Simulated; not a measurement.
# Ba2Si2Zn2, PBEsol with spin-orbit coupling: a self-consistent calculation at fixed positions

Program: an electronic-structure code (development build), plane waves with its own PAW datasets. The cell is strained, with displaced atoms. It was generated, and needn't be a real material.

## Input

Lengths are in Å, energies in eV and positions fractional. Keys for the starting density, mixing and convergence are left out.

```yaml
crystal:
  lattice:
    - [2.217409, 3.827506, 0.003298]
    - [-2.204007, 3.819768, 0.006712]
    - [-0.007534, 0.012756, 9.698484]
  atoms:
    - { symbol: Ba, position: [0.993388, 0.996197, 0.992467] }
    - { symbol: Ba, position: [0.979921, 0.024715, 0.504562] }
    - { symbol: Si, position: [0.33356, 0.326989, 0.246136] }
    - { symbol: Si, position: [0.658711, 0.670756, 0.747622] }
    - { symbol: Zn, position: [0.335526, 0.352007, 0.75453] }
    - { symbol: Zn, position: [0.669816, 0.664402, 0.246178] }
kpoints:
  mp_grid: { grid: [5, 5, 2], shift: [0.0, 0.0, 0.0] }
magnetization:
  noncollinear: true
  spin_orbit: true
scf:
  occupations: { method: cold, width: 0.1436 }
hamiltonian:
  pseudopotentials: { kind: paw_fr }
  xc: pbesol
basis:
  ecutwfc: 420
```

## Result

- Free energy: -19541.6914 eV per cell, -3256.9486 eV per atom (its zero depends on the PAW datasets)
- Energy extrapolated to zero smearing: -19541.6876 eV per cell
- Valence electrons: 52
- k-points at the start of the run: 26
- Spin: spinor wavefunctions, with every site's spin moment under 0.01 μB

Electrons near each atom are the smooth valence density's integral over a sphere (radii in Å: Ba 1.40, Si 1.40, Zn 1.40). The spheres may overlap, only waves up to 11 Å⁻¹ are summed, and the values aren't ionic charges.

| Atom | Electrons |
|---|---|
| Ba 1 | 7.36 |
| Ba 2 | 7.36 |
| Si 3 | 3.17 |
| Si 4 | 3.21 |
| Zn 5 | 11.32 |
| Zn 6 | 11.29 |

Long-wave Fourier components of the smooth valence density, as the integral over the cell of the density times exp(-iG·r), in electrons:

| h k l | d, Å | Re | Im |
|---|---|---|---|
| 0 0 1 | 9.698 | 0.64 | 0.66 |
| 0 0 2 | 4.849 | -13.2 | 0.12 |
| 1 0 0 | 3.833 | -1.58 | 0.95 |
| 1 1 0 | 3.824 | -0.46 | 0.68 |
| 0 1 0 | 3.822 | -2.50 | -0.11 |
| 1 0 -1 | 3.565 | -13.2 | -0.47 |
| 1 0 1 | 3.565 | 12.8 | -0.48 |
| 1 1 1 | 3.560 | -13.7 | 2.09 |
| 0 1 1 | 3.559 | 12.1 | 0.23 |
| 1 1 -1 | 3.554 | 13.3 | -1.01 |
| 0 1 -1 | 3.553 | -12.5 | 1.19 |
| 0 0 3 | 3.233 | -1.43 | 0.88 |
| 1 0 -2 | 3.007 | 15.6 | 0.32 |
| 1 0 2 | 3.007 | 17.1 | 0.56 |

This state isn't known to be the ground state.
